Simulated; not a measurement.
# FeBr2, PBE: a self-consistent calculation at fixed positions

Program: an electronic-structure code (development build), plane waves with its own PAW datasets. The cell is a known structure type with other elements put in, at an estimated volume. It was generated, and needn't be a real material.

## Input

Lengths are in Å, energies in eV and positions fractional. Keys for the starting density, mixing and convergence are left out.

```yaml
crystal:
  lattice:
    - [3.757692, 0.0, 0.0]
    - [-1.878846, 3.25426, 0.0]
    - [0.0, 0.0, 6.089035]
  atoms:
    - { symbol: Fe, position: [0.0, 0.0, 0.0] }
    - { symbol: Br, position: [0.33333, 0.66667, 0.25] }
    - { symbol: Br, position: [0.66667, 0.33333, 0.75] }
kpoints:
  mp_grid: { grid: [6, 6, 3], shift: [0.0, 0.0, 0.5] }
magnetization:
  spin_polarized: false
scf:
  occupations: { method: fermi_dirac, width: 0.1178 }
  lower_state_search: "off"
hamiltonian:
  pseudopotentials: { kind: paw }
  xc: pbe
basis:
  ecutwfc: 420
```

## Result

- Free energy: -10046.8025 eV per cell, -3348.9342 eV per atom (its zero depends on the PAW datasets)
- Energy extrapolated to zero smearing: -10046.7148 eV per cell
- Valence electrons: 30
- k-points at the start of the run: 17
- Spin: not polarised

Electrons near each atom are the smooth valence density's integral over a sphere (radii in Å: Fe 1.40, Br 1.40). The spheres may overlap, only waves up to 11 Å⁻¹ are summed, and the values aren't ionic charges.

| Atom | Electrons |
|---|---|
| Fe 1 | 15.19 |
| Br 2 | 6.02 |
| Br 3 | 6.02 |

Long-wave Fourier components of the smooth valence density, as its integral over the cell times exp(-iG·r), in electrons:

| h k l | d, Å | Re | Im |
|---|---|---|---|
| 0 0 1 | 6.089 | 14.5 | 0.00 |
| 0 1 0 | 3.254 | 8.65 | 0.00 |
| 1 0 0 | 3.254 | 8.65 | 0.00 |
| 1 -1 0 | 3.254 | 8.65 | 0.00 |
| 0 0 2 | 3.045 | 5.71 | 0.00 |
| 0 1 1 | 2.870 | 15.5 | 0.00 |
| 0 1 -1 | 2.870 | 6.61 | 0.00 |
| 1 0 1 | 2.870 | 6.61 | 0.00 |
| 1 0 -1 | 2.870 | 15.5 | 0.00 |
| 1 -1 1 | 2.870 | 15.5 | 0.00 |
| 1 -1 -1 | 2.870 | 6.61 | 0.00 |
| 0 1 2 | 2.223 | 10.5 | 0.00 |
| 0 1 -2 | 2.223 | 10.5 | 0.00 |
| 1 0 2 | 2.223 | 10.5 | 0.00 |

This state isn't known to be the ground state.
